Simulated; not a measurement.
# GeP, r2SCAN: a self-consistent calculation at fixed positions

Program: an electronic-structure code (development build), plane waves with its own PAW datasets. The cell is a known structure type with other elements put in, then strained and with its atoms displaced. It was generated, and needn't be a real material.

## Input

Lengths are in Å, energies in eV and positions fractional. Keys for the starting density, mixing and convergence are left out.

```yaml
crystal:
  lattice:
    - [0.005986, 2.562065, 2.605347]
    - [2.512537, -0.016547, 2.627879]
    - [2.528735, 2.600795, -0.032745]
  atoms:
    - { symbol: Ge, position: [0.043009, 0.036028, 0.943696] }
    - { symbol: P, position: [0.397179, 0.582614, 0.49547] }
kpoints:
  mp_grid: { grid: [6, 6, 6], shift: [0.0, 0.0, 0.0] }
magnetization:
  spin_polarized: false
scf:
  occupations: { method: tetrahedron }
  lower_state_search: "off"
hamiltonian:
  pseudopotentials: { kind: paw }
  xc: r2scan
basis:
  ecutwfc: 500
```

## Result

- Free energy: -5061.6508 eV per cell, -2530.8254 eV per atom (its zero depends on the PAW datasets)
- Valence electrons: 19
- k-points at the start of the run: 112
- Spin: not polarised

Electrons near each atom are the smooth valence density's integral over a sphere (radii in Å: Ge 1.40, P 1.39). The spheres may overlap, only waves up to 11 Å⁻¹ are summed, and the values aren't ionic charges.

| Atom | Electrons |
|---|---|
| Ge 1 | 13.08 |
| P 2 | 4.67 |

Long-wave Fourier components of the smooth valence density, as the integral over the cell of the density times exp(-iG·r), in electrons:

| h k l | d, Å | Re | Im |
|---|---|---|---|
| 0 0 1 | 3.011 | 7.25 | 3.30 |
| 0 1 0 | 2.985 | 7.83 | -1.28 |
| 1 1 1 | 2.962 | 7.75 | -1.64 |
| 1 0 0 | 2.952 | 7.86 | -3.56 |
| 1 1 0 | 2.632 | 9.10 | -4.08 |
| 1 0 1 | 2.589 | 9.74 | 1.50 |
| 0 1 1 | 2.518 | 9.55 | 0.57 |
| 0 1 -1 | 1.866 | 5.85 | -3.82 |
| 2 1 1 | 1.827 | 6.23 | -2.68 |
| 1 0 -1 | 1.823 | 5.50 | -3.91 |
| 1 2 1 | 1.816 | 6.29 | -2.43 |
| 1 1 2 | 1.813 | 6.57 | 1.41 |
| 1 -1 0 | 1.797 | 6.65 | -0.29 |
| 1 1 -1 | 1.591 | 4.11 | -4.42 |

This state isn't known to be the ground state.
